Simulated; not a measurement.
# SrGeO3, a composed functional: a self-consistent calculation at fixed positions

Program: an electronic-structure code (development build), plane waves with its own PAW datasets. The cell is strained, with displaced atoms. It was generated, and needn't be a real material.

## Input

Lengths are in Å, energies in eV and positions fractional. Keys for the starting density, mixing and convergence are left out.

```yaml
crystal:
  lattice:
    - [3.956643, 0.102179, 0.037961]
    - [0.102179, 4.002353, -0.013497]
    - [0.037961, -0.013497, 3.828248]
  atoms:
    - { symbol: Sr, position: [0.987882, 0.000886, 0.988439] }
    - { symbol: Ge, position: [0.4973, 0.51737, 0.487499] }
    - { symbol: O, position: [0.002558, 0.493022, 0.4994] }
    - { symbol: O, position: [0.49864, 0.990681, 0.490555] }
    - { symbol: O, position: [0.504927, 0.50265, 0.001384] }
kpoints:
  mp_grid: { grid: [5, 5, 5], shift: [0.5, 0.0, 0.5] }
magnetization:
  spin_polarized: false
scf:
  occupations: { method: cold, width: 0.0267 }
  lower_state_search: "off"
hamiltonian:
  pseudopotentials: { kind: paw }
  xc:
    exchange: { pbe: { weight: 1.0, kappa: 0.613, mu: 0.143 } }
    correlation: { pbe: { weight: 1.0, beta: 0.0654 } }
basis:
  ecutwfc: 420
```

## Result

- Free energy: -9438.3633 eV per cell, -1887.6727 eV per atom (its zero depends on the PAW datasets)
- Energy extrapolated to zero smearing: -9438.3633 eV per cell
- Valence electrons: 42
- k-points at the start of the run: 63
- Spin: not polarised

Electrons near each atom are the smooth valence density's integral over a sphere (radii in Å: Sr 1.40, Ge 1.40, O 0.95). The spheres may overlap, only waves up to 11 Å⁻¹ are summed, and the values aren't ionic charges.

| Atom | Electrons |
|---|---|
| Sr 1 | 8.02 |
| Ge 2 | 13.86 |
| O 3 | 5.68 |
| O 4 | 5.68 |
| O 5 | 5.71 |

Long-wave Fourier components of the smooth valence density, as the integral over the cell of the density times exp(-iG·r), in electrons:

| h k l | d, Å | Re | Im |
|---|---|---|---|
| 0 1 0 | 3.998 | -9.72 | 1.32 |
| 1 0 0 | 3.952 | -9.79 | 0.32 |
| 0 0 1 | 3.828 | -9.71 | -0.77 |
| 1 1 0 | 2.886 | 9.19 | -1.18 |
| 1 0 1 | 2.777 | 8.86 | 2.02 |
| 0 1 -1 | 2.776 | 8.77 | -1.84 |
| 0 1 1 | 2.754 | 8.91 | -0.20 |
| 1 -1 0 | 2.741 | 8.79 | 1.90 |
| 1 0 -1 | 2.723 | 8.79 | -0.58 |
| 1 1 1 | 2.314 | 5.84 | 0.93 |
| 1 1 -1 | 2.295 | 5.90 | 1.36 |
| 1 -1 1 | 2.249 | 5.64 | -1.43 |
| 1 -1 -1 | 2.209 | 5.24 | -0.97 |
| 0 2 0 | 1.999 | 18.4 | -1.10 |

This state isn't known to be the ground state.
